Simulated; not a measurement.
# Ba2CoO6W, PBE +U: a self-consistent calculation at fixed positions

Program: an electronic-structure code (development build), plane waves with its own PAW datasets. The cell is strained, with displaced atoms. It was generated, and needn't be a real material.

## Input

Lengths are in Å, energies in eV and positions fractional. Keys for the starting density, mixing and convergence are left out.

```yaml
crystal:
  lattice:
    - [0.043564, 3.971694, 3.83677]
    - [3.959825, 0.008876, 3.871459]
    - [3.994697, 4.041255, -0.025996]
  atoms:
    - { symbol: Ba, position: [0.240264, 0.251532, 0.251927] }
    - { symbol: Ba, position: [0.74764, 0.748958, 0.747352] }
    - { symbol: Co, position: [0.011521, 0.982451, 0.009253], spin: 3.0 }
    - { symbol: O, position: [0.74043, 0.275558, 0.255264] }
    - { symbol: O, position: [0.253663, 0.737686, 0.264827] }
    - { symbol: O, position: [0.264671, 0.738375, 0.73799] }
    - { symbol: O, position: [0.73991, 0.257268, 0.73669] }
    - { symbol: O, position: [0.254405, 0.265454, 0.745596] }
    - { symbol: O, position: [0.744351, 0.738058, 0.245975] }
    - { symbol: W, position: [0.503661, 0.486798, 0.496308], spin: 1.0 }
kpoints:
  mp_grid: { grid: [4, 4, 4], shift: [0.5, 0.5, 0.5] }
magnetization:
  spin_polarized: true
scf:
  occupations: { method: methfessel_paxton, width: 0.2678 }
hamiltonian:
  pseudopotentials: { kind: paw }
  xc: pbe
  hubbard:
    projectors: all-electron-ortho-atomic
    sites:
      - { species: Co, l: d, u_eff: 1.26 }
      - { species: O, l: p, u_eff: 0.0 }
    v: [{ species: [Co, O], l: [d, p], v: 1.06, r_cut: 2.377 }]
basis:
  ecutwfc: 420
```

## Result

- Free energy: -30821.7211 eV per cell, -3082.1721 eV per atom (its zero depends on the PAW datasets)
- Energy extrapolated to zero smearing: -30821.7250 eV per cell
- Valence electrons: 87
- k-points at the start of the run: 32
- Spin: collinear
- Total spin moment of the cell: about 3.0 μB

Electrons near each atom are the smooth valence density's integral over a sphere (radii in Å: Ba 1.40, Co 1.39, O 0.95, W 1.40). The spheres may overlap, only waves up to 11 Å⁻¹ are summed, and the values aren't ionic charges. The spin moments are the program's own, from other spheres that don't overlap.

| Atom | Electrons | Spin moment, μB |
|---|---|---|
| Ba 1 | 7.48 | 0.00 |
| Ba 2 | 7.47 | 0.00 |
| Co 3 | 16.78 | 2.44 |
| O 4 | 5.86 | 0.05 |
| O 5 | 5.79 | 0.07 |
| O 6 | 5.77 | 0.08 |
| O 7 | 5.77 | 0.05 |
| O 8 | 5.84 | 0.06 |
| O 9 | 5.80 | 0.08 |
| W 10 | 14.09 | 0.01 |

Long-wave Fourier components of the smooth valence density, as its integral over the cell times exp(-iG·r), in electrons:

| h k l | d, Å | Re | Im |
|---|---|---|---|
| 0 0 1 | 4.599 | 2.76 | -1.06 |
| 1 1 1 | 4.559 | 1.51 | -1.05 |
| 0 1 0 | 4.547 | 1.52 | 0.90 |
| 1 0 0 | 4.494 | 3.16 | -0.83 |
| 1 0 1 | 4.001 | 23.0 | -2.04 |
| 0 1 1 | 3.955 | 23.0 | 2.20 |
| 1 1 0 | 3.867 | 23.0 | 0.53 |
| 1 1 2 | 2.841 | 16.4 | 0.34 |
| 0 1 -1 | 2.802 | 16.0 | 2.00 |
| 1 -1 0 | 2.785 | 15.8 | -2.80 |
| 1 2 1 | 2.768 | 16.0 | 3.41 |
| 1 0 -1 | 2.761 | 15.8 | 0.45 |
| 2 1 1 | 2.759 | 15.7 | -1.37 |
| 1 0 2 | 2.426 | 7.13 | -2.19 |

This state isn't known to be the ground state.
